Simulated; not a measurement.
# Cs2O4Cu6, PBE +U: a self-consistent calculation at fixed positions

Program: an electronic-structure code (development build), plane waves with its own PAW datasets. The cell matches entry 1534985 of the Crystallography Open Database, at 1.035 times its volume per atom.

## Input

Lengths are in Å, energies in eV and positions fractional. Keys for the starting density, mixing and convergence are left out.

```yaml
crystal:
  lattice:
    - [5.31121102, 0.0, 5.5054496]
    - [-2.65560551, 4.59964026, 0.0]
    - [5.31121102, 0.0, -5.5054496]
  atoms:
    - { symbol: Cs, position: [0.25, 0.0, 0.75] }
    - { symbol: Cs, position: [0.75, 0.0, 0.25] }
    - { symbol: O, position: [0.26165, 0.6667, 0.07165] }
    - { symbol: O, position: [0.76165, 0.6667, 0.57165] }
    - { symbol: O, position: [0.23835, 0.3333, 0.42835] }
    - { symbol: O, position: [0.73835, 0.3333, 0.92835] }
    - { symbol: Cu, position: [0.25, 0.5, 0.25] }
    - { symbol: Cu, position: [0.75, 0.5, 0.75] }
    - { symbol: Cu, position: [0.25, 0.0, 0.25] }
    - { symbol: Cu, position: [0.75, 0.0, 0.75] }
    - { symbol: Cu, position: [0.0, 0.5, 0.0] }
    - { symbol: Cu, position: [0.5, 0.5, 0.5] }
kpoints:
  mp_grid: { grid: [3, 4, 3], shift: [0.0, 0.0, 0.0] }
magnetization:
  spin_polarized: true
scf:
  occupations: { method: fermi_dirac }
hamiltonian:
  pseudopotentials: { kind: paw }
  xc: pbe
  hubbard:
    projectors: all-electron-ortho-atomic
    sites: [{ species: Cu, l: d, u_eff: 6.18 }]
basis:
  ecutwfc: 420
```

## Result

- Free energy: -53356.4788 eV per cell, -4446.3732 eV per atom (its zero depends on the PAW datasets)
- Energy extrapolated to zero smearing: -53356.4788 eV per cell
- Valence electrons: 156
- k-points at the start of the run: 19
- Spin: collinear, with every site's spin moment under 0.01 μB

Electrons near each atom are the smooth valence density's integral over a sphere (radii in Å: Cs 1.40, O 0.95, Cu 1.40). The spheres may overlap, only waves up to 11 Å⁻¹ are summed, and the values aren't ionic charges.

| Atom | Electrons |
|---|---|
| Cs 1 | 6.69 |
| Cs 2 | 6.69 |
| O 3 | 5.64 |
| O 4 | 5.64 |
| O 5 | 5.64 |
| O 6 | 5.64 |
| Cu 7 | 19.12 |
| Cu 8 | 19.12 |
| Cu 9 | 19.12 |
| Cu 10 | 19.12 |
| Cu 11 | 19.12 |
| Cu 12 | 19.12 |

Long-wave Fourier components of the smooth valence density, as its integral over the cell times exp(-iG·r), in electrons:

| h k l | d, Å | Re | Im |
|---|---|---|---|
| 1 0 -1 | 5.505 | 99.9 | 0.00 |
| 1 0 1 | 4.600 | -33.5 | 0.00 |
| 1 -1 1 | 4.600 | -33.5 | 0.00 |
| 0 1 0 | 4.600 | -33.5 | 0.00 |
| 0 0 2 | 3.530 | -26.7 | 0.00 |
| 0 1 -2 | 3.530 | -58.3 | 0.00 |
| 2 0 0 | 3.530 | -58.3 | 0.00 |
| 2 -1 0 | 3.530 | -26.7 | 0.00 |
| 1 1 -1 | 3.530 | -26.7 | 0.00 |
| 1 -1 -1 | 3.530 | -58.3 | 0.00 |
| 2 0 -2 | 2.753 | 76.5 | 0.00 |
| 2 -1 2 | 2.656 | -6.81 | 0.00 |
| 1 1 1 | 2.656 | -6.81 | 0.00 |
| 1 -2 1 | 2.656 | -6.81 | 0.00 |

This state isn't known to be the ground state.
